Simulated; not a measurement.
# CoF3, r2SCAN: a self-consistent calculation at fixed positions

Program: an electronic-structure code (development build), plane waves with its own PAW datasets. The cell is a known structure type with other elements put in, at an estimated volume. It was generated, and needn't be a real material.

## Input

Lengths are in Å, energies in eV and positions fractional. Keys for the starting density, mixing and convergence are left out.

```yaml
crystal:
  lattice:
    - [3.81633413, 0.0, 0.0]
    - [0.0, 3.81633413, 0.0]
    - [0.0, 0.0, 3.81633413]
  atoms:
    - { symbol: Co, position: [0.0, 0.0, 0.0], spin: 4.0 }
    - { symbol: F, position: [0.5, 0.0, 0.0] }
    - { symbol: F, position: [0.0, 0.5, 0.0] }
    - { symbol: F, position: [0.0, 0.0, 0.5] }
kpoints:
  mp_grid: { grid: [5, 5, 5], shift: [0.0, 0.0, 0.0] }
magnetization:
  spin_polarized: true
scf:
  occupations: { method: fermi_dirac }
hamiltonian:
  pseudopotentials: { kind: paw }
  xc: r2scan
basis:
  ecutwfc: 500
```

## Result

- Free energy: -7560.3859 eV per cell, -1890.0965 eV per atom (its zero depends on the PAW datasets)
- Energy extrapolated to zero smearing: -7560.3539 eV per cell
- Valence electrons: 38
- k-points at the start of the run: 63 (the crystal's symmetry wasn't imposed)
- Spin: collinear
- Total spin moment of the cell: about 4.0 μB

Electrons near each atom are the smooth valence density's integral over a sphere (radii in Å: Co 1.39, F 0.96). The spheres may overlap, only waves up to 11 Å⁻¹ are summed, and the values aren't ionic charges. The spin moments are the program's own, from other spheres that don't overlap.

| Atom | Electrons | Spin moment, μB |
|---|---|---|
| Co 1 | 17.02 | 3.15 |
| F 2 | 6.75 | 0.22 |
| F 3 | 6.75 | 0.22 |
| F 4 | 6.75 | 0.21 |

Long-wave Fourier components of the smooth valence density, as the integral over the cell of the density times exp(-iG·r), in electrons:

| h k l | d, Å | Re | Im |
|---|---|---|---|
| 0 0 1 | 3.816 | 19.4 | 0.00 |
| 0 1 0 | 3.816 | 19.5 | 0.00 |
| 1 0 0 | 3.816 | 19.5 | 0.00 |
| 0 1 1 | 2.699 | 6.37 | 0.00 |
| 0 1 -1 | 2.699 | 6.37 | 0.00 |
| 1 0 1 | 2.699 | 6.37 | 0.00 |
| 1 0 -1 | 2.699 | 6.37 | 0.00 |
| 1 1 0 | 2.699 | 6.34 | 0.00 |
| 1 -1 0 | 2.699 | 6.44 | 0.00 |
| 1 1 1 | 2.203 | -3.01 | 0.00 |
| 1 1 -1 | 2.203 | -3.01 | 0.00 |
| 1 -1 1 | 2.203 | -2.96 | 0.00 |
| 1 -1 -1 | 2.203 | -2.96 | 0.00 |
| 0 0 2 | 1.908 | 20.5 | 0.00 |

This state isn't known to be the ground state.
